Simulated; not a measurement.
# Ru4W, PBE: a self-consistent calculation at fixed positions

Program: an electronic-structure code (development build), plane waves with its own PAW datasets. The cell is a known structure type with other elements put in, then strained and with its atoms displaced. It was generated, and needn't be a real material.

## Input

Lengths are in Å, energies in eV and positions fractional. Keys for the starting density, mixing and convergence are left out.

```yaml
crystal:
  lattice:
    - [-0.001041, 0.001605, 3.828559]
    - [3.106083, -3.101269, 1.912145]
    - [3.093991, 3.088135, -1.913825]
  atoms:
    - { symbol: Ru, position: [0.361808, 0.819496, 0.566377] }
    - { symbol: Ru, position: [0.193349, 0.419766, 0.792184] }
    - { symbol: Ru, position: [0.59904, 0.195063, 0.399931] }
    - { symbol: Ru, position: [0.765391, 0.623905, 0.195745] }
    - { symbol: W, position: [0.991154, 0.998435, 0.988561] }
kpoints:
  mp_grid: { grid: [6, 4, 4], shift: [0.0, 0.5, 0.5] }
magnetization:
  spin_polarized: false
scf:
  occupations: { method: fermi_dirac }
  lower_state_search: "off"
hamiltonian:
  pseudopotentials: { kind: paw }
  xc: pbe
basis:
  ecutwfc: 420
```

## Result

- Free energy: -33899.1252 eV per cell, -6779.8250 eV per atom (its zero depends on the PAW datasets)
- Energy extrapolated to zero smearing: -33899.0320 eV per cell
- Valence electrons: 78
- k-points at the start of the run: 48
- Spin: not polarised

Electrons near each atom are the smooth valence density's integral over a sphere (radii in Å: Ru 1.40, W 1.40). The spheres may overlap, only waves up to 11 Å⁻¹ are summed, and the values aren't ionic charges.

| Atom | Electrons |
|---|---|
| Ru 1 | 15.37 |
| Ru 2 | 15.26 |
| Ru 3 | 15.32 |
| Ru 4 | 15.33 |
| W 5 | 12.54 |

Long-wave Fourier components of the smooth valence density, as its integral over the cell times exp(-iG·r), in electrons:

| h k l | d, Å | Re | Im |
|---|---|---|---|
| 0 1 0 | 4.390 | -0.17 | 2.41 |
| 0 0 1 | 4.372 | -3.94 | -1.27 |
| 1 0 -1 | 3.258 | -3.65 | -1.68 |
| 1 0 0 | 3.257 | -2.51 | -0.83 |
| 1 1 0 | 3.257 | -0.65 | 1.21 |
| 1 1 -1 | 3.255 | 0.15 | 0.04 |
| 0 1 1 | 3.100 | -1.61 | -0.98 |
| 0 1 -1 | 3.095 | -5.74 | 1.98 |
| 1 -1 -1 | 2.249 | 31.8 | 3.83 |
| 1 -1 0 | 2.248 | -2.17 | -0.43 |
| 1 2 0 | 2.247 | 32.1 | -1.18 |
| 1 2 -1 | 2.245 | -4.10 | 0.34 |
| 1 0 -2 | 2.243 | -2.38 | -1.25 |
| 1 1 1 | 2.243 | -4.60 | 0.74 |

This state isn't known to be the ground state.
